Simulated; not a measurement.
# Gd2V2O8, PBE +U: a self-consistent calculation at fixed positions

Program: an electronic-structure code (development build), plane waves with its own PAW datasets. The cell matches entry 4341676 of the Crystallography Open Database, at 1.000 times its volume per atom.

## Input

Lengths are in Å, energies in eV and positions fractional. Keys for the starting density, mixing and convergence are left out.

```yaml
crystal:
  lattice:
    - [-3.6115, 3.6115, 3.1868]
    - [3.6115, -3.6115, 3.1868]
    - [3.6115, 3.6115, -3.1868]
  atoms:
    - { symbol: Gd, position: [0.0, 0.0, 0.0] }
    - { symbol: Gd, position: [0.75, 0.25, 0.5] }
    - { symbol: V, position: [0.5, 0.5, 0.0] }
    - { symbol: V, position: [0.25, 0.75, 0.5] }
    - { symbol: O, position: [0.5057, 0.3521, 0.1536] }
    - { symbol: O, position: [0.1021, 0.4485, 0.3464] }
    - { symbol: O, position: [0.1985, 0.3521, 0.8464] }
    - { symbol: O, position: [0.1021, 0.7557, 0.6536] }
    - { symbol: O, position: [0.2443, 0.8979, 0.3464] }
    - { symbol: O, position: [0.6479, 0.4943, 0.8464] }
    - { symbol: O, position: [0.5515, 0.8979, 0.6536] }
    - { symbol: O, position: [0.6479, 0.8015, 0.1536] }
kpoints:
  mp_grid: { grid: [4, 4, 4], shift: [0.5, 0.5, 0.5] }
magnetization:
  spin_polarized: false
scf:
  occupations: { method: fermi_dirac }
hamiltonian:
  pseudopotentials: { kind: paw }
  xc: pbe
  hubbard:
    projectors: all-electron-ortho-atomic
    sites:
      - { species: Gd, l: f, u_eff: 6.3 }
      - { species: V, l: d, u_eff: 1.41 }
basis:
  ecutwfc: 420
```

## Result

- Free energy: -29003.6197 eV per cell, -2416.9683 eV per atom (its zero depends on the PAW datasets)
- Energy extrapolated to zero smearing: -29003.4608 eV per cell
- Valence electrons: 110
- k-points at the start of the run: 32 (the crystal's symmetry wasn't imposed)
- Spin: not polarised

Electrons near each atom are the smooth valence density's integral over a sphere (radii in Å: Gd 1.40, V 1.40, O 0.95). The spheres may overlap, only waves up to 11 Å⁻¹ are summed, and the values aren't ionic charges.

| Atom | Electrons |
|---|---|
| Gd 1 | 15.61 |
| Gd 2 | 15.61 |
| V 3 | 19.86 |
| V 4 | 19.86 |
| O 5 | 6.11 |
| O 6 | 6.11 |
| O 7 | 6.11 |
| O 8 | 6.11 |
| O 9 | 6.11 |
| O 10 | 6.11 |
| O 11 | 6.11 |
| O 12 | 6.11 |

Eigenvalues of the Hubbard occupation matrices (for one spin):

- Gd 1 4f: 0.00 0.01 0.01 0.66 1.00 1.00 1.00
- Gd 2 4f: 0.00 0.01 0.01 0.66 1.00 1.00 1.00
- V 3 3d: 0.32 0.32 0.38 0.41 0.41
- V 4 3d: 0.32 0.32 0.38 0.41 0.41

Long-wave Fourier components of the smooth valence density, as its integral over the cell times exp(-iG·r), in electrons:

| h k l | d, Å | Re | Im |
|---|---|---|---|
| 1 0 -1 | 4.779 | -3.08 | 3.08 |
| 0 1 0 | 4.779 | -3.09 | 3.09 |
| 0 1 -1 | 4.779 | -3.09 | -3.08 |
| 1 0 0 | 4.779 | -3.08 | -3.09 |
| 1 -1 1 | 3.611 | 55.4 | -0.02 |
| 1 -1 -1 | 3.611 | 55.4 | 0.00 |
| 0 1 1 | 2.881 | -5.57 | -5.57 |
| 0 1 -2 | 2.881 | -5.57 | 5.58 |
| 1 0 1 | 2.881 | -5.58 | 5.57 |
| 1 0 -2 | 2.881 | -5.58 | -5.58 |
| 1 -2 0 | 2.881 | -5.57 | 5.57 |
| 1 -2 1 | 2.881 | -5.57 | -5.58 |
| 2 -1 0 | 2.881 | -5.58 | 5.57 |
| 2 -1 -1 | 2.881 | -5.58 | -5.58 |

This state isn't known to be the ground state.
